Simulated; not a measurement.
# S4Ta2, PBE: a self-consistent calculation at fixed positions

Program: an electronic-structure code (development build), plane waves with its own PAW datasets. The cell is a known structure type with other elements put in, at an estimated volume. It was generated, and needn't be a real material.

## Input

Lengths are in Å, energies in eV and positions fractional. Keys for the starting density, mixing and convergence are left out.

```yaml
crystal:
  lattice:
    - [3.725559, 0.0, 0.0]
    - [0.0, 3.725559, 0.0]
    - [0.0, 0.0, 7.612111]
  atoms:
    - { symbol: S, position: [0.0, 0.0, 0.0] }
    - { symbol: S, position: [0.5, 0.5, 0.0] }
    - { symbol: S, position: [0.5, 0.0, 0.63] }
    - { symbol: S, position: [0.0, 0.5, 0.37] }
    - { symbol: Ta, position: [0.5, 0.0, 0.27] }
    - { symbol: Ta, position: [0.0, 0.5, 0.73] }
kpoints:
  mp_grid: { grid: [5, 5, 3], shift: [0.5, 0.5, 0.5] }
magnetization:
  spin_polarized: false
scf:
  occupations: { method: cold, width: 0.0183 }
  lower_state_search: "off"
hamiltonian:
  pseudopotentials: { kind: paw }
  xc: pbe
total_charge: 1
basis:
  ecutwfc: 420
```

## Result

- Free energy: -23486.2949 eV per cell, -3914.3825 eV per atom (its zero depends on the PAW datasets)
- Energy extrapolated to zero smearing: -23486.2943 eV per cell
- Valence electrons: 49
- k-points at the start of the run: 12
- Spin: not polarised

Electrons near each atom are the smooth valence density's integral over a sphere (radii in Å: S 1.32, Ta 1.40). The spheres may overlap, only waves up to 11 Å⁻¹ are summed, and the values aren't ionic charges.

| Atom | Electrons |
|---|---|
| S 1 | 5.23 |
| S 2 | 5.23 |
| S 3 | 5.28 |
| S 4 | 5.28 |
| Ta 5 | 10.72 |
| Ta 6 | 10.72 |

Long-wave Fourier components of the smooth valence density, as its integral over the cell times exp(-iG·r), in electrons:

| h k l | d, Å | Re | Im |
|---|---|---|---|
| 0 0 1 | 7.612 | 0.42 | 0.00 |
| 0 0 2 | 3.806 | -9.10 | 0.00 |
| 0 1 1 | 3.346 | 0.00 | -9.89 |
| 0 1 -1 | 3.346 | 0.00 | 9.89 |
| 1 0 1 | 3.346 | 0.00 | 9.89 |
| 1 0 -1 | 3.346 | 0.00 | -9.89 |
| 0 1 2 | 2.662 | 0.00 | -1.41 |
| 0 1 -2 | 2.662 | 0.00 | 1.41 |
| 1 0 2 | 2.662 | 0.00 | 1.41 |
| 1 0 -2 | 2.662 | 0.00 | -1.41 |
| 1 1 0 | 2.634 | -10.9 | 0.00 |
| 1 -1 0 | 2.634 | -10.9 | 0.00 |
| 0 0 3 | 2.537 | 10.1 | 0.00 |
| 1 1 1 | 2.490 | 7.10 | 0.00 |

This state isn't known to be the ground state.
